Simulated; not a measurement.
# SeBi2O2, RPBE: a self-consistent calculation at fixed positions

Program: an electronic-structure code (development build), plane waves with its own PAW datasets. The cell is strained, with displaced atoms. It was generated, and needn't be a real material.

## Input

Lengths are in Å, energies in eV and positions fractional. Keys for the starting density, mixing and convergence are left out.

```yaml
crystal:
  lattice:
    - [0.09192, 3.985005, -0.117303]
    - [3.900606, 0.09192, 0.052925]
    - [1.913204, 2.222557, -6.57324]
  atoms:
    - { symbol: Se, position: [0.009119, 0.994584, 0.002415] }
    - { symbol: Bi, position: [0.365327, 0.339358, 0.287881] }
    - { symbol: Bi, position: [0.635613, 0.645114, 0.711603] }
    - { symbol: O, position: [0.501792, 0.994067, 0.001343] }
    - { symbol: O, position: [0.996181, 0.496517, 0.993981] }
kpoints:
  mp_grid: { grid: [5, 5, 3], shift: [0.5, 0.0, 0.0] }
magnetization:
  spin_polarized: false
scf:
  occupations: { method: gaussian, width: 0.0248 }
  lower_state_search: "off"
hamiltonian:
  pseudopotentials: { kind: paw }
  xc: rpbe
basis:
  ecutwfc: 420
```

## Result

- Free energy: -31431.8295 eV per cell, -6286.3659 eV per atom (its zero depends on the PAW datasets)
- Energy extrapolated to zero smearing: -31431.8285 eV per cell
- Valence electrons: 58
- k-points at the start of the run: 38
- Spin: not polarised

Electrons near each atom are the smooth valence density's integral over a sphere (radii in Å: Se 1.40, Bi 1.40, O 0.95). The spheres may overlap, only waves up to 11 Å⁻¹ are summed, and the values aren't ionic charges.

| Atom | Electrons |
|---|---|
| Se 1 | 15.50 |
| Bi 2 | 12.56 |
| Bi 3 | 12.56 |
| O 4 | 5.66 |
| O 5 | 5.68 |

Long-wave Fourier components of the smooth valence density, as the integral over the cell of the density times exp(-iG·r), in electrons:

| h k l | d, Å | Re | Im |
|---|---|---|---|
| 0 0 1 | 6.531 | 19.6 | -0.07 |
| 1 0 1 | 3.868 | 1.14 | -0.47 |
| 0 1 0 | 3.763 | 1.24 | -0.05 |
| 1 0 0 | 3.744 | -0.46 | -0.47 |
| 0 1 1 | 3.705 | -0.36 | -0.54 |
| 0 0 2 | 3.265 | 5.30 | -0.11 |
| 1 0 2 | 3.026 | 25.4 | -0.36 |
| 0 1 -1 | 2.945 | 24.8 | 1.46 |
| 0 1 2 | 2.864 | 23.5 | 0.40 |
| 1 0 -1 | 2.854 | 23.4 | -0.53 |
| 1 1 1 | 2.852 | 16.7 | -0.13 |
| 1 -1 0 | 2.719 | 15.7 | -1.45 |
| 1 1 2 | 2.634 | -1.33 | -1.21 |
| 1 1 0 | 2.594 | -1.29 | -0.65 |

This state isn't known to be the ground state.
